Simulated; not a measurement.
# Ru3Zr, a composed functional: a self-consistent calculation at fixed positions

Program: an electronic-structure code (development build), plane waves with its own PAW datasets. The cell is a known structure type with other elements put in, at an estimated volume. It was generated, and needn't be a real material.

## Input

Lengths are in Å, energies in eV and positions fractional. Keys for the starting density, mixing and convergence are left out.

```yaml
crystal:
  lattice:
    - [3.823035, 0.0, 0.0]
    - [0.0, 3.823035, 0.0]
    - [0.0, 0.0, 3.823035]
  atoms:
    - { symbol: Ru, position: [0.0, 0.5, 0.5] }
    - { symbol: Ru, position: [0.5, 0.0, 0.5] }
    - { symbol: Ru, position: [0.5, 0.5, 0.0] }
    - { symbol: Zr, position: [0.0, 0.0, 0.0] }
kpoints:
  mp_grid: { grid: [3, 3, 3], shift: [0, 0, 0] }
magnetization:
  spin_polarized: false
scf:
  occupations: { method: gaussian, width: 0.0596 }
hamiltonian:
  pseudopotentials: { kind: paw }
  xc:
    exchange: hjs_pbesol
    correlation: pbesol
    exx: { coeff: 0.25, omega: 0.225 }
basis:
  ecutwfc: 420
```

## Result

The hybrid ran on the mesh above. Its free energy and density were then corrected to a 5×5×5 mesh, by adding the change that a PBEsol run showed between the two meshes.

- Free energy: -21652.3730 eV per cell, -5413.0932 eV per atom (its zero depends on the PAW datasets)
- Valence electrons: 60
- k-points at the start of the run: 4
- Spin: not polarised

Electrons near each atom are the smooth valence density's integral over a sphere (radii in Å: Ru 1.40, Zr 1.40). The spheres may overlap, only waves up to 11 Å⁻¹ are summed, and the values aren't ionic charges.

| Atom | Electrons |
|---|---|
| Ru 1 | 15.56 |
| Ru 2 | 15.56 |
| Ru 3 | 15.56 |
| Zr 4 | 10.58 |

Long-wave Fourier components of the smooth valence density, as its integral over the cell times exp(-iG·r), in electrons:

| h k l | d, Å | Re | Im |
|---|---|---|---|
| 0 0 1 | 3.823 | -4.03 | 0.00 |
| 0 1 0 | 3.823 | -4.03 | 0.00 |
| 1 0 0 | 3.823 | -4.03 | 0.00 |
| 0 1 1 | 2.703 | -3.52 | 0.00 |
| 0 1 -1 | 2.703 | -3.52 | 0.00 |
| 1 0 1 | 2.703 | -3.52 | 0.00 |
| 1 0 -1 | 2.703 | -3.52 | 0.00 |
| 1 1 0 | 2.703 | -3.52 | 0.00 |
| 1 -1 0 | 2.703 | -3.52 | 0.00 |
| 1 1 1 | 2.207 | 23.9 | 0.00 |
| 1 1 -1 | 2.207 | 23.9 | 0.00 |
| 1 -1 1 | 2.207 | 23.9 | 0.00 |
| 1 -1 -1 | 2.207 | 23.9 | 0.00 |
| 0 0 2 | 1.911 | 18.7 | 0.00 |

This state isn't known to be the ground state.
